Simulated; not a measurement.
# ZnBr2, PBE: a self-consistent calculation at fixed positions

Program: an electronic-structure code (development build), plane waves with its own PAW datasets. The cell is a known structure type with other elements put in, at an estimated volume. It was generated, and needn't be a real material.

## Input

Lengths are in Å, energies in eV and positions fractional. Keys for the starting density, mixing and convergence are left out.

```yaml
crystal:
  lattice:
    - [3.832372, 0.0, 0.0]
    - [-1.916186, 3.318934, 0.0]
    - [0.0, 0.0, 5.897345]
  atoms:
    - { symbol: Zn, position: [0.0, 0.0, 0.0] }
    - { symbol: Br, position: [0.33333, 0.66667, 0.25] }
    - { symbol: Br, position: [0.66667, 0.33333, 0.75] }
kpoints:
  mp_grid: { grid: [5, 5, 3], shift: [0.0, 0.0, 0.0] }
magnetization:
  spin_polarized: false
scf:
  occupations: { method: fermi_dirac, width: 0.0143 }
  lower_state_search: "off"
hamiltonian:
  pseudopotentials: { kind: paw }
  xc: pbe
basis:
  ecutwfc: 420
```

## Result

- Free energy: -8887.7581 eV per cell, -2962.5860 eV per atom (its zero depends on the PAW datasets)
- Energy extrapolated to zero smearing: -8887.7581 eV per cell
- Valence electrons: 26
- k-points at the start of the run: 12
- Spin: not polarised

Electrons near each atom are the smooth valence density's integral over a sphere (radii in Å: Zn 1.40, Br 1.40). The spheres may overlap, only waves up to 11 Å⁻¹ are summed, and the values aren't ionic charges.

| Atom | Electrons |
|---|---|
| Zn 1 | 11.01 |
| Br 2 | 6.09 |
| Br 3 | 6.09 |

Long-wave Fourier components of the smooth valence density, as the integral over the cell of the density times exp(-iG·r), in electrons:

| h k l | d, Å | Re | Im |
|---|---|---|---|
| 0 0 1 | 5.897 | 10.6 | 0.00 |
| 0 1 0 | 3.319 | 5.41 | 0.00 |
| 1 0 0 | 3.319 | 5.41 | 0.00 |
| 1 -1 0 | 3.319 | 5.41 | 0.00 |
| 0 0 2 | 2.949 | 2.82 | 0.00 |
| 0 1 1 | 2.892 | 12.8 | 0.00 |
| 0 1 -1 | 2.892 | 3.57 | 0.00 |
| 1 0 1 | 2.892 | 3.57 | 0.00 |
| 1 0 -1 | 2.892 | 12.8 | 0.00 |
| 1 -1 1 | 2.892 | 12.8 | 0.00 |
| 1 -1 -1 | 2.892 | 3.57 | 0.00 |
| 0 1 2 | 2.204 | 8.18 | 0.00 |
| 0 1 -2 | 2.204 | 8.07 | 0.00 |
| 1 0 2 | 2.204 | 8.07 | 0.00 |

This state isn't known to be the ground state.
